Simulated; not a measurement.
# BaTiSi2O6, PBE: a self-consistent calculation at fixed positions

Program: an electronic-structure code (development build), plane waves with its own PAW datasets. The cell is a known structure type with other elements put in, then strained and with its atoms displaced. It was generated, and needn't be a real material.

## Input

Lengths are in Å, energies in eV and positions fractional. Keys for the starting density, mixing and convergence are left out.

```yaml
crystal:
  lattice:
    - [2.756581, 4.679682, -0.027937]
    - [-2.754497, 4.678479, -0.018886]
    - [-2.765038, 1.529681, 5.865541]
  atoms:
    - { symbol: Ba, position: [0.00166, 0.008874, 0.988975] }
    - { symbol: Ti, position: [0.5019, 0.011053, 0.494294] }
    - { symbol: Si, position: [0.777399, 0.449637, 0.286455] }
    - { symbol: Si, position: [0.225006, 0.538947, 0.6977] }
    - { symbol: O, position: [0.069346, 0.289168, 0.292578] }
    - { symbol: O, position: [0.636382, 0.767577, 0.283099] }
    - { symbol: O, position: [0.563565, 0.356978, 0.290498] }
    - { symbol: O, position: [0.898265, 0.716307, 0.696904] }
    - { symbol: O, position: [0.36359, 0.219014, 0.71587] }
    - { symbol: O, position: [0.41323, 0.662002, 0.691976] }
kpoints:
  mp_grid: { grid: [4, 4, 3], shift: [0.5, 0.5, 0.5] }
magnetization:
  spin_polarized: false
scf:
  occupations: { method: fermi_dirac }
  lower_state_search: "off"
hamiltonian:
  pseudopotentials: { kind: paw }
  xc: pbe
basis:
  ecutwfc: 420
```

## Result

- Free energy: -13130.9273 eV per cell, -1313.0927 eV per atom (its zero depends on the PAW datasets)
- Energy extrapolated to zero smearing: -13130.7819 eV per cell
- Valence electrons: 66
- k-points at the start of the run: 24
- Spin: not polarised

Electrons near each atom are the smooth valence density's integral over a sphere (radii in Å: Ba 1.40, Ti 1.40, Si 1.40, O 0.95). The spheres may overlap, only waves up to 11 Å⁻¹ are summed, and the values aren't ionic charges.

| Atom | Electrons |
|---|---|
| Ba 1 | 7.28 |
| Ti 2 | 11.22 |
| Si 3 | 9.00 |
| Si 4 | 8.19 |
| O 5 | 6.02 |
| O 6 | 5.88 |
| O 7 | 5.94 |
| O 8 | 5.87 |
| O 9 | 5.92 |
| O 10 | 5.93 |

Long-wave Fourier components of the smooth valence density, as its integral over the cell times exp(-iG·r), in electrons:

| h k l | d, Å | Re | Im |
|---|---|---|---|
| 0 0 1 | 5.869 | -13.7 | -0.29 |
| 0 1 1 | 4.582 | -9.10 | 0.72 |
| 1 0 0 | 4.577 | -10.2 | 0.30 |
| 1 1 0 | 4.533 | -9.97 | -0.56 |
| 1 0 -1 | 4.194 | 4.90 | -0.46 |
| 0 1 0 | 4.183 | 3.77 | -0.55 |
| 1 1 1 | 4.114 | 3.68 | -1.26 |
| 0 1 2 | 3.224 | 24.4 | 1.19 |
| 1 1 -1 | 3.222 | 21.9 | -0.51 |
| 1 0 1 | 3.216 | 21.5 | 0.41 |
| 0 0 2 | 2.934 | -14.2 | -0.51 |
| 1 0 -2 | 2.839 | 4.73 | -0.66 |
| 0 1 -1 | 2.831 | 5.38 | -1.42 |
| 1 1 2 | 2.800 | 5.34 | 1.06 |

This state isn't known to be the ground state.
